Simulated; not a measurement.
# NiNaO2, HSE06: a self-consistent calculation at fixed positions

Program: an electronic-structure code (development build), plane waves with its own PAW datasets. The cell is a known structure type with other elements put in, at an estimated volume. It was generated, and needn't be a real material.

## Input

Lengths are in Å, energies in eV and positions fractional. Keys for the starting density, mixing and convergence are left out.

```yaml
crystal:
  lattice:
    - [1.464871, 2.53723, 0.0]
    - [-1.464871, 2.53723, 0.0]
    - [0.0, -1.691483, 5.336151]
  atoms:
    - { symbol: Ni, position: [0.5, 0.5, 0.5], spin: 2.0 }
    - { symbol: Na, position: [0.0, 0.0, 0.0] }
    - { symbol: O, position: [0.235, 0.235, 0.705] }
    - { symbol: O, position: [0.765, 0.765, 0.295] }
kpoints:
  mp_grid: { grid: [7, 7, 4], shift: [0, 0, 0] }
magnetization:
  spin_polarized: true
scf:
  occupations: { method: fermi_dirac }
hamiltonian:
  pseudopotentials: { kind: paw }
  xc: hse06
basis:
  ecutwfc: 420
```

## Result

- Free energy: -8458.4549 eV per cell, -2114.6137 eV per atom (its zero depends on the PAW datasets)
- Energy extrapolated to zero smearing: -8458.4426 eV per cell
- Valence electrons: 39
- k-points at the start of the run: 60
- Spin: collinear
- Total spin moment of the cell: about 1.0 μB

Electrons near each atom are the smooth valence density's integral over a sphere (radii in Å: Ni 1.38, Na 1.40, O 0.95). The spheres may overlap, only waves up to 11 Å⁻¹ are summed, and the values aren't ionic charges. The spin moments are the program's own, from other spheres that don't overlap.

| Atom | Electrons | Spin moment, μB |
|---|---|---|
| Ni 1 | 17.97 | 1.25 |
| Na 2 | 8.65 | 0.01 |
| O 3 | 5.67 | -0.14 |
| O 4 | 5.67 | -0.14 |

Long-wave Fourier components of the smooth valence density, as its integral over the cell times exp(-iG·r), in electrons:

| h k l | d, Å | Re | Im |
|---|---|---|---|
| 0 0 1 | 5.336 | -11.3 | 0.00 |
| 0 0 2 | 2.668 | 12.0 | 0.00 |
| 0 1 0 | 2.506 | -5.33 | 0.00 |
| 1 0 0 | 2.506 | -5.33 | 0.00 |
| 1 1 -1 | 2.506 | -5.33 | 0.00 |
| 0 1 -1 | 2.419 | 10.6 | 0.00 |
| 1 0 -1 | 2.419 | 10.6 | 0.00 |
| 1 1 0 | 2.419 | 10.6 | 0.00 |
| 0 1 1 | 2.143 | 22.8 | 0.00 |
| 1 0 1 | 2.143 | 22.8 | 0.00 |
| 1 1 -2 | 2.143 | 22.8 | 0.00 |
| 0 1 -2 | 1.988 | -2.42 | 0.00 |
| 1 0 -2 | 1.988 | -2.42 | 0.00 |
| 1 1 1 | 1.988 | -2.42 | 0.00 |

This state isn't known to be the ground state.
